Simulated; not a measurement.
# O6H6Tb2, PBE: a self-consistent calculation at fixed positions

Program: an electronic-structure code (development build), plane waves with its own PAW datasets. The cell is a crystal's, with a point defect. It was generated, and needn't be a real material.

## Input

Lengths are in Å, energies in eV and positions fractional. Keys for the starting density, mixing and convergence are left out.

```yaml
crystal:
  lattice:
    - [6.373854, -0.020972, 0.000657]
    - [-3.205089, 5.616062, -0.020964]
    - [0.000375, -0.013599, 3.690596]
  atoms:
    - { symbol: O, position: [0.402374, 0.317121, 0.250828] }
    - { symbol: O, position: [0.082452, 0.391845, 0.75481] }
    - { symbol: O, position: [0.683838, 0.082878, 0.244823] }
    - { symbol: H, position: [0.604656, 0.695223, 0.752003] }
    - { symbol: O, position: [0.917501, 0.60664, 0.263043] }
    - { symbol: O, position: [0.309665, 0.913125, 0.759816] }
    - { symbol: Tb, position: [0.341534, 0.672383, 0.26867] }
    - { symbol: Tb, position: [0.667676, 0.337571, 0.73876] }
    - { symbol: H, position: [0.277844, 0.147203, 0.24986] }
    - { symbol: H, position: [0.136814, 0.284336, 0.762401] }
    - { symbol: H, position: [0.846595, 0.118675, 0.262795] }
    - { symbol: H, position: [0.718713, 0.854591, 0.751906] }
    - { symbol: H, position: [0.858716, 0.716066, 0.255167] }
    - { symbol: O, position: [0.13528, 0.858081, 0.745808] }
kpoints:
  mp_grid: { grid: [3, 3, 5], shift: [0.5, 0.5, 0.5] }
magnetization:
  spin_polarized: false
scf:
  occupations: { method: fermi_dirac }
  lower_state_search: "off"
hamiltonian:
  pseudopotentials: { kind: paw }
  xc: pbe
basis:
  ecutwfc: 420
```

## Result

- Free energy: -23374.6979 eV per cell, -1669.6213 eV per atom (its zero depends on the PAW datasets)
- Energy extrapolated to zero smearing: -23373.8846 eV per cell
- Valence electrons: 80
- k-points at the start of the run: 23
- Spin: not polarised

Electrons near each atom are the smooth valence density's integral over a sphere (radii in Å: O 0.95, H 0.66, Tb 1.40). The spheres may overlap, only waves up to 11 Å⁻¹ are summed, and the values aren't ionic charges.

| Atom | Electrons |
|---|---|
| O 1 | 5.83 |
| O 2 | 5.88 |
| O 3 | 5.86 |
| H 4 | 0.71 |
| O 5 | 5.86 |
| O 6 | 7.06 |
| Tb 7 | 16.88 |
| Tb 8 | 16.83 |
| H 9 | 1.02 |
| H 10 | 1.20 |
| H 11 | 1.12 |
| H 12 | 0.62 |
| H 13 | 1.11 |
| O 14 | 7.01 |

Long-wave Fourier components of the smooth valence density, as its integral over the cell times exp(-iG·r), in electrons:

| h k l | d, Å | Re | Im |
|---|---|---|---|
| 0 1 0 | 5.605 | -13.1 | -0.16 |
| 1 -1 0 | 5.556 | -22.0 | -6.81 |
| 1 0 0 | 5.525 | -11.5 | -5.41 |
| 0 0 1 | 3.691 | -2.47 | -0.19 |
| 1 -2 0 | 3.233 | 9.18 | 3.20 |
| 1 1 0 | 3.215 | 18.1 | 3.26 |
| 2 -1 0 | 3.187 | 14.3 | -3.53 |
| 0 1 -1 | 3.093 | -11.7 | -4.09 |
| 1 -1 1 | 3.080 | 18.8 | -3.63 |
| 1 0 -1 | 3.074 | 7.74 | -6.57 |
| 0 1 1 | 3.072 | 14.8 | 2.35 |
| 1 -1 -1 | 3.069 | -17.1 | 3.74 |
| 1 0 1 | 3.064 | -6.25 | 6.78 |
| 0 2 0 | 2.803 | -10.8 | 7.25 |

This state isn't known to be the ground state.
